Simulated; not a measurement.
# WSr2O5Co, a composed functional: a self-consistent calculation at fixed positions

Program: an electronic-structure code (development build), plane waves with its own PAW datasets. The cell is a crystal's, with a point defect. It was generated, and needn't be a real material.

## Input

Lengths are in Å, energies in eV and positions fractional. Keys for the starting density, mixing and convergence are left out.

```yaml
crystal:
  lattice:
    - [-0.051232, 3.819812, 3.792345]
    - [3.844691, -0.06599, 3.807103]
    - [3.738966, 3.728846, 0.039735]
  atoms:
    - { symbol: W, position: [0.979314, 0.969962, 0.013786] }
    - { symbol: Sr, position: [0.207206, 0.231734, 0.27543] }
    - { symbol: Sr, position: [0.715524, 0.770987, 0.747081] }
    - { symbol: O, position: [0.68152, 0.30163, 0.263435] }
    - { symbol: O, position: [0.228802, 0.792651, 0.291172] }
    - { symbol: O, position: [0.233836, 0.761496, 0.737119] }
    - { symbol: O, position: [0.766716, 0.262609, 0.71519] }
    - { symbol: O, position: [0.249841, 0.239452, 0.742007] }
    - { symbol: Co, position: [0.519948, 0.481251, 0.553034] }
kpoints:
  mp_grid: { grid: [4, 4, 4], shift: [0.0, 0.5, 0.0] }
magnetization:
  spin_polarized: false
scf:
  occupations: { method: fermi_dirac, width: 0.0676 }
  lower_state_search: "off"
hamiltonian:
  pseudopotentials: { kind: paw }
  xc: { exchange: { b88: 0.29, rpbe: 0.71 }, correlation: pbesol }
basis:
  ecutwfc: 420
```

## Result

- Free energy: -25529.1650 eV per cell, -2836.5739 eV per atom (its zero depends on the PAW datasets)
- Energy extrapolated to zero smearing: -25529.1227 eV per cell
- Valence electrons: 81
- k-points at the start of the run: 32
- Spin: not polarised

Electrons near each atom are the smooth valence density's integral over a sphere (radii in Å: W 1.40, Sr 1.40, O 0.95, Co 1.39). The spheres may overlap, only waves up to 11 Å⁻¹ are summed, and the values aren't ionic charges.

| Atom | Electrons |
|---|---|
| W 1 | 12.93 |
| Sr 2 | 8.28 |
| Sr 3 | 8.16 |
| O 4 | 5.69 |
| O 5 | 5.71 |
| O 6 | 5.84 |
| O 7 | 5.98 |
| O 8 | 5.71 |
| Co 9 | 18.59 |

Long-wave Fourier components of the smooth valence density, as its integral over the cell times exp(-iG·r), in electrons:

| h k l | d, Å | Re | Im |
|---|---|---|---|
| 0 1 0 | 4.460 | -2.89 | -5.07 |
| 1 0 0 | 4.437 | -4.57 | -2.53 |
| 1 1 1 | 4.359 | -6.83 | 2.00 |
| 0 0 1 | 4.299 | -8.64 | 9.05 |
| 0 1 1 | 3.815 | 15.5 | -0.38 |
| 1 0 1 | 3.805 | 14.5 | -4.82 |
| 1 1 0 | 3.780 | 25.7 | -1.37 |
| 1 -1 0 | 2.751 | 15.2 | -6.72 |
| 1 2 1 | 2.705 | 20.4 | -1.23 |
| 2 1 1 | 2.691 | 19.2 | 3.62 |
| 0 1 -1 | 2.672 | 20.2 | 6.83 |
| 1 0 -1 | 2.666 | 20.9 | 4.48 |
| 1 1 2 | 2.640 | 11.8 | -4.06 |
| 0 2 1 | 2.332 | -1.03 | -2.84 |

This state isn't known to be the ground state.
